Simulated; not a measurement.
# Cd2, r2SCAN: a self-consistent calculation at fixed positions

Program: an electronic-structure code (development build), plane waves with its own PAW datasets. The cell is a known structure type with other elements put in, then strained and with its atoms displaced. It was generated, and needn't be a real material.

## Input

Lengths are in Å, energies in eV and positions fractional. Keys for the starting density, mixing and convergence are left out.

```yaml
crystal:
  lattice:
    - [4.160001, -0.092712, 0.061681]
    - [-2.160292, 3.59544, -0.026353]
    - [-2.052963, 1.233904, 3.521169]
  atoms:
    - { symbol: Cd, position: [0.263314, 0.796806, 0.663572] }
    - { symbol: Cd, position: [0.746211, 0.14558, 0.342244] }
kpoints:
  mp_grid: { grid: [5, 5, 5], shift: [0.0, 0.0, 0.5] }
magnetization:
  spin_polarized: false
scf:
  occupations: { method: fermi_dirac }
  lower_state_search: "off"
hamiltonian:
  pseudopotentials: { kind: paw }
  xc: r2scan
basis:
  ecutwfc: 500
```

## Result

- Free energy: -16535.1587 eV per cell, -8267.5793 eV per atom (its zero depends on the PAW datasets)
- Energy extrapolated to zero smearing: -16535.1467 eV per cell
- Valence electrons: 40
- k-points at the start of the run: 63
- Spin: not polarised

Electrons near each atom are the smooth valence density's integral over a sphere (radii in Å: Cd 1.40). The spheres may overlap, only waves up to 11 Å⁻¹ are summed, and the values aren't ionic charges.

| Atom | Electrons |
|---|---|
| Cd 1 | 18.88 |
| Cd 2 | 18.88 |

Long-wave Fourier components of the smooth valence density, as its integral over the cell times exp(-iG·r), in electrons:

| h k l | d, Å | Re | Im |
|---|---|---|---|
| 0 0 1 | 3.549 | -15.9 | 0.29 |
| 1 -1 -1 | 3.433 | 4.02 | -0.79 |
| 1 0 0 | 3.367 | -1.56 | 0.05 |
| 0 1 0 | 3.361 | 13.0 | 2.38 |
| 1 -1 0 | 3.050 | -24.2 | 5.19 |
| 0 1 1 | 2.956 | -26.1 | -4.29 |
| 1 0 -1 | 2.898 | -21.4 | 0.25 |
| 1 0 1 | 2.151 | 17.6 | -0.85 |
| 1 -1 -2 | 2.128 | 14.9 | -2.63 |
| 0 1 -1 | 2.125 | 9.88 | 2.00 |
| 1 -2 -1 | 2.096 | 17.2 | -6.74 |
| 2 -1 -1 | 2.078 | 18.5 | -4.19 |
| 1 1 0 | 2.016 | 15.9 | 2.42 |
| 1 -1 1 | 1.860 | 13.7 | -3.19 |

This state isn't known to be the ground state.
